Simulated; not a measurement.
# Ti2Ge2Sm2, PBE: a self-consistent calculation at fixed positions

Program: an electronic-structure code (development build), plane waves with its own PAW datasets. The cell is strained, with displaced atoms. It was generated, and needn't be a real material.

## Input

Lengths are in Å, energies in eV and positions fractional. Keys for the starting density, mixing and convergence are left out.

```yaml
crystal:
  lattice:
    - [-0.051698, 4.232069, 0.036809]
    - [3.996336, -0.051698, 0.106927]
    - [1.769134, 2.02024, -7.671282]
  atoms:
    - { symbol: Ti, position: [0.550138, 0.08539, 0.982255] }
    - { symbol: Ti, position: [0.005792, 0.531725, 0.016371] }
    - { symbol: Ge, position: [0.084326, 0.120949, 0.757273] }
    - { symbol: Ge, position: [0.874618, 0.877486, 0.258925] }
    - { symbol: Sm, position: [0.32753, 0.334594, 0.316122] }
    - { symbol: Sm, position: [0.639255, 0.710538, 0.659054] }
kpoints:
  mp_grid: { grid: [5, 5, 3], shift: [0.5, 0.5, 0.0] }
magnetization:
  spin_polarized: true
scf:
  occupations: { method: fermi_dirac }
hamiltonian:
  pseudopotentials: { kind: paw }
  xc: pbe
basis:
  ecutwfc: 420
```

## Result

- Free energy: -30080.8883 eV per cell, -5013.4814 eV per atom (its zero depends on the PAW datasets)
- Energy extrapolated to zero smearing: -30080.6061 eV per cell
- Valence electrons: 84
- k-points at the start of the run: 38
- Spin: collinear
- Total spin moment of the cell: about 13.6 μB

Electrons near each atom are the smooth valence density's integral over a sphere (radii in Å: Ti 1.40, Ge 1.40, Sm 1.40). The spheres may overlap, only waves up to 11 Å⁻¹ are summed, and the values aren't ionic charges. The spin moments are the program's own, from other spheres that don't overlap.

| Atom | Electrons | Spin moment, μB |
|---|---|---|
| Ti 1 | 10.90 | 0.64 |
| Ti 2 | 10.88 | 0.55 |
| Ge 3 | 13.15 | -0.05 |
| Ge 4 | 13.16 | -0.05 |
| Sm 5 | 13.84 | 5.53 |
| Sm 6 | 13.82 | 5.53 |

Long-wave Fourier components of the smooth valence density, as its integral over the cell times exp(-iG·r), in electrons:

| h k l | d, Å | Re | Im |
|---|---|---|---|
| 0 0 1 | 7.734 | 8.22 | -0.96 |
| 1 0 0 | 4.100 | 5.80 | 3.51 |
| 1 0 1 | 4.061 | 3.52 | -0.21 |
| 0 1 0 | 3.915 | 6.81 | -1.48 |
| 0 0 2 | 3.867 | -16.9 | 0.58 |
| 0 1 1 | 3.816 | 1.17 | -0.78 |
| 1 0 -1 | 3.301 | 7.10 | 2.07 |
| 1 0 2 | 3.241 | 1.61 | 3.27 |
| 0 1 -1 | 3.241 | 2.42 | -8.80 |
| 0 1 2 | 3.078 | 3.43 | 2.32 |
| 1 -1 0 | 2.941 | 21.2 | 3.74 |
| 1 1 1 | 2.866 | 23.5 | 9.26 |
| 1 -1 1 | 2.773 | -25.1 | -6.03 |
| 1 1 0 | 2.733 | -17.0 | 7.31 |

This state isn't known to be the ground state. An open f shell has many self-consistent states, and a run often ends in a higher one.
